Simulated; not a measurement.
# Mg2Cu4O6, r2SCAN +U: a self-consistent calculation at fixed positions

Program: an electronic-structure code (development build), plane waves with its own PAW datasets. The cell is a slab in vacuum. It was generated, and needn't be a real material.

## Input

Lengths are in Å, energies in eV and positions fractional. Keys for the starting density, mixing and convergence are left out.

```yaml
crystal:
  lattice:
    - [3.097907, 0.0, 0.0]
    - [-0.133453, 3.855804, 0.0]
    - [0.0, 0.0, 18.048978]
  atoms:
    - { symbol: Mg, position: [0.410463, 0.241677, 0.043889] }
    - { symbol: Mg, position: [0.58776, 0.736364, 0.295401] }
    - { symbol: Cu, position: [0.875588, 0.70734, 0.46273] }
    - { symbol: Cu, position: [0.851275, 0.698697, 0.123943] }
    - { symbol: Cu, position: [0.195926, 0.2226, 0.38398] }
    - { symbol: Cu, position: [0.169572, 0.244819, 0.202324] }
    - { symbol: O, position: [0.444329, 0.785149, 0.045333] }
    - { symbol: O, position: [0.588887, 0.237372, 0.286407] }
    - { symbol: O, position: [0.893476, 0.217689, 0.467647] }
    - { symbol: O, position: [0.876569, 0.263573, 0.110153] }
    - { symbol: O, position: [0.153587, 0.74133, 0.374868] }
    - { symbol: O, position: [0.108091, 0.733329, 0.215693] }
kpoints:
  mp_grid: { grid: [6, 5, 1], shift: [0.5, 0.5, 0.0] }
magnetization:
  spin_polarized: false
scf:
  occupations: { method: fermi_dirac }
  lower_state_search: "off"
hamiltonian:
  pseudopotentials: { kind: paw }
  xc: r2scan
  hubbard:
    projectors: all-electron-ortho-atomic
    sites: [{ species: Cu, l: d, u_eff: 1.94 }]
basis:
  ecutwfc: 500
```

## Result

- Free energy: -33784.2376 eV per cell, -2815.3531 eV per atom (its zero depends on the PAW datasets)
- Energy extrapolated to zero smearing: -33784.1464 eV per cell
- Valence electrons: 132
- k-points at the start of the run: 15
- Spin: not polarised

Electrons near each atom are the smooth valence density's integral over a sphere (radii in Å: Mg 1.40, Cu 1.40, O 0.95). The spheres may overlap, only waves up to 11 Å⁻¹ are summed, and the values aren't ionic charges.

| Atom | Electrons |
|---|---|
| Mg 1 | 10.24 |
| Mg 2 | 10.12 |
| Cu 3 | 19.17 |
| Cu 4 | 19.89 |
| Cu 5 | 19.44 |
| Cu 6 | 19.27 |
| O 7 | 5.74 |
| O 8 | 5.74 |
| O 9 | 5.69 |
| O 10 | 5.92 |
| O 11 | 5.83 |
| O 12 | 5.79 |

Eigenvalues of the Hubbard occupation matrices (for one spin):

- Cu 3 3d: 0.80 0.97 0.99 0.99 1.00
- Cu 4 3d: 0.73 0.98 0.99 1.00 1.00
- Cu 5 3d: 0.73 0.97 0.99 1.00 1.00
- Cu 6 3d: 0.76 0.98 0.99 1.00 1.00

Long-wave Fourier components of the smooth valence density, as its integral over the cell times exp(-iG·r), in electrons:

| h k l | d, Å | Re | Im |
|---|---|---|---|
| 0 0 1 | 18.049 | -6.54 | -82.8 |
| 0 0 2 | 9.024 | 4.43 | -2.71 |
| 0 0 3 | 6.016 | -15.9 | -35.6 |
| 0 0 4 | 4.512 | -7.30 | 13.9 |
| 0 1 0 | 3.856 | -4.91 | -0.97 |
| 0 1 1 | 3.771 | -6.34 | 0.68 |
| 0 1 -1 | 3.771 | 4.29 | -4.93 |
| 0 0 5 | 3.610 | 2.23 | -14.6 |
| 0 1 2 | 3.546 | 4.15 | 15.7 |
| 0 1 -2 | 3.546 | -6.21 | 5.42 |
| 0 1 3 | 3.246 | 14.3 | -7.60 |
| 0 1 -3 | 3.246 | 1.07 | -12.8 |
| 1 0 0 | 3.096 | 23.5 | -4.36 |
| 1 0 1 | 3.051 | -24.0 | -14.2 |

This state isn't known to be the ground state.
